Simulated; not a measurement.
# ScZn2Sn2, r2SCANh: a self-consistent calculation at fixed positions

Program: an electronic-structure code (development build), plane waves with its own PAW datasets. The cell is a known structure type with other elements put in, then strained and with its atoms displaced. It was generated, and needn't be a real material.

## Input

Lengths are in Å, energies in eV and positions fractional. Keys for the starting density, mixing and convergence are left out.

```yaml
crystal:
  lattice:
    - [-0.026573, 4.1511, -0.025013]
    - [4.187796, -0.026573, -0.003406]
    - [2.08496, 2.094202, -5.340287]
  atoms:
    - { symbol: Sc, position: [0.9935, 0.026849, 0.981218] }
    - { symbol: Zn, position: [0.774191, 0.25218, 0.501081] }
    - { symbol: Zn, position: [0.252316, 0.722259, 0.495102] }
    - { symbol: Sn, position: [0.391368, 0.374696, 0.230067] }
    - { symbol: Sn, position: [0.607226, 0.651462, 0.743329] }
kpoints:
  mp_grid: { grid: [3, 3, 2], shift: [0, 0, 0] }
magnetization:
  spin_polarized: false
scf:
  occupations: { method: gaussian, width: 0.0273 }
hamiltonian:
  pseudopotentials: { kind: paw }
  xc: r2scanh
basis:
  ecutwfc: 500
```

## Result

The hybrid ran on the mesh above. Its free energy and density were then corrected to a 5×5×4 mesh, by adding the change that an r2SCAN run showed between the two meshes.

- Free energy: -20866.3443 eV per cell, -4173.2689 eV per atom (its zero depends on the PAW datasets)
- Valence electrons: 63
- k-points at the start of the run: 10
- Spin: not polarised

Electrons near each atom are the smooth valence density's integral over a sphere (radii in Å: Sc 1.40, Zn 1.40, Sn 1.40). The spheres may overlap, only waves up to 11 Å⁻¹ are summed, and the values aren't ionic charges.

| Atom | Electrons |
|---|---|
| Sc 1 | 9.35 |
| Zn 2 | 11.72 |
| Zn 3 | 11.71 |
| Sn 4 | 12.75 |
| Sn 5 | 12.77 |

Long-wave Fourier components of the smooth valence density, as its integral over the cell times exp(-iG·r), in electrons:

| h k l | d, Å | Re | Im |
|---|---|---|---|
| 0 0 1 | 5.326 | -11.3 | 0.87 |
| 0 1 1 | 3.900 | -6.00 | -0.22 |
| 0 1 0 | 3.895 | -7.10 | -0.39 |
| 1 0 1 | 3.883 | -7.24 | 0.19 |
| 1 0 0 | 3.852 | -6.56 | 0.14 |
| 1 -1 0 | 2.967 | 5.26 | 5.46 |
| 1 1 1 | 2.929 | 5.63 | -0.12 |
| 1 0 2 | 2.714 | 17.9 | 3.33 |
| 0 1 2 | 2.710 | 12.2 | 0.90 |
| 0 1 -1 | 2.706 | 17.5 | -3.36 |
| 1 0 -1 | 2.682 | 13.6 | -1.05 |
| 0 0 2 | 2.663 | 6.72 | -0.76 |
| 1 -1 1 | 2.600 | 18.4 | -0.96 |
| 1 -1 -1 | 2.584 | 23.9 | -2.21 |

This state isn't known to be the ground state.
